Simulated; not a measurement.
# CeSi2NbCrC, r2SCAN: a self-consistent calculation at fixed positions

Program: an electronic-structure code (development build), plane waves with its own PAW datasets. The cell is a crystal's, with a point defect. It was generated, and needn't be a real material.

## Input

Lengths are in Å, energies in eV and positions fractional. Keys for the starting density, mixing and convergence are left out.

```yaml
crystal:
  lattice:
    - [4.058211, 0.07501, 0.021969]
    - [0.07501, 4.174804, -0.129231]
    - [0.028936, -0.170215, 5.245266]
  atoms:
    - { symbol: Ce, position: [0.988475, 0.013781, 0.007352] }
    - { symbol: Si, position: [0.490078, 0.500809, 0.22528] }
    - { symbol: Si, position: [0.482762, 0.492731, 0.779112] }
    - { symbol: Nb, position: [0.005933, 0.488891, 0.494619] }
    - { symbol: Cr, position: [0.503068, 0.006227, 0.494679] }
    - { symbol: C, position: [0.003698, 0.977686, 0.496995] }
kpoints:
  mp_grid: { grid: [5, 4, 4], shift: [0.5, 0.5, 0.0] }
magnetization:
  spin_polarized: false
scf:
  occupations: { method: fermi_dirac, width: 0.0125 }
  lower_state_search: standard
hamiltonian:
  pseudopotentials: { kind: paw }
  xc: r2scan
basis:
  ecutwfc: 500
```

## Result

- Free energy: -16068.0588 eV per cell, -2678.0098 eV per atom (its zero depends on the PAW datasets)
- Energy extrapolated to zero smearing: -16068.0568 eV per cell
- Valence electrons: 51
- k-points at the start of the run: 40
- Spin: not polarised

Electrons near each atom are the smooth valence density's integral over a sphere (radii in Å: Ce 1.40, Si 1.40, Nb 1.40, Cr 1.40, C 1.06). The spheres may overlap, only waves up to 11 Å⁻¹ are summed, and the values aren't ionic charges.

| Atom | Electrons |
|---|---|
| Ce 1 | 9.39 |
| Si 2 | 3.87 |
| Si 3 | 3.78 |
| Nb 4 | 12.01 |
| Cr 5 | 13.95 |
| C 6 | 4.02 |

Long-wave Fourier components of the smooth valence density, as its integral over the cell times exp(-iG·r), in electrons:

| h k l | d, Å | Re | Im |
|---|---|---|---|
| 0 0 1 | 5.237 | -16.4 | -1.24 |
| 0 1 0 | 4.166 | 7.90 | -1.37 |
| 1 0 0 | 4.056 | 3.67 | -0.05 |
| 0 1 -1 | 3.366 | -0.14 | 0.45 |
| 1 0 1 | 3.227 | 4.66 | 0.30 |
| 1 0 -1 | 3.187 | 4.46 | 0.67 |
| 0 1 1 | 3.164 | -0.50 | -0.25 |
| 1 1 0 | 2.962 | -7.17 | 0.82 |
| 1 -1 0 | 2.854 | -7.31 | 0.91 |
| 0 0 2 | 2.619 | 18.3 | 0.75 |
| 1 1 -1 | 2.619 | 15.9 | -0.86 |
| 1 -1 1 | 2.563 | 15.4 | 0.69 |
| 1 1 1 | 2.539 | 15.1 | -0.31 |
| 1 -1 -1 | 2.453 | 14.3 | 0.10 |

This state isn't known to be the ground state.
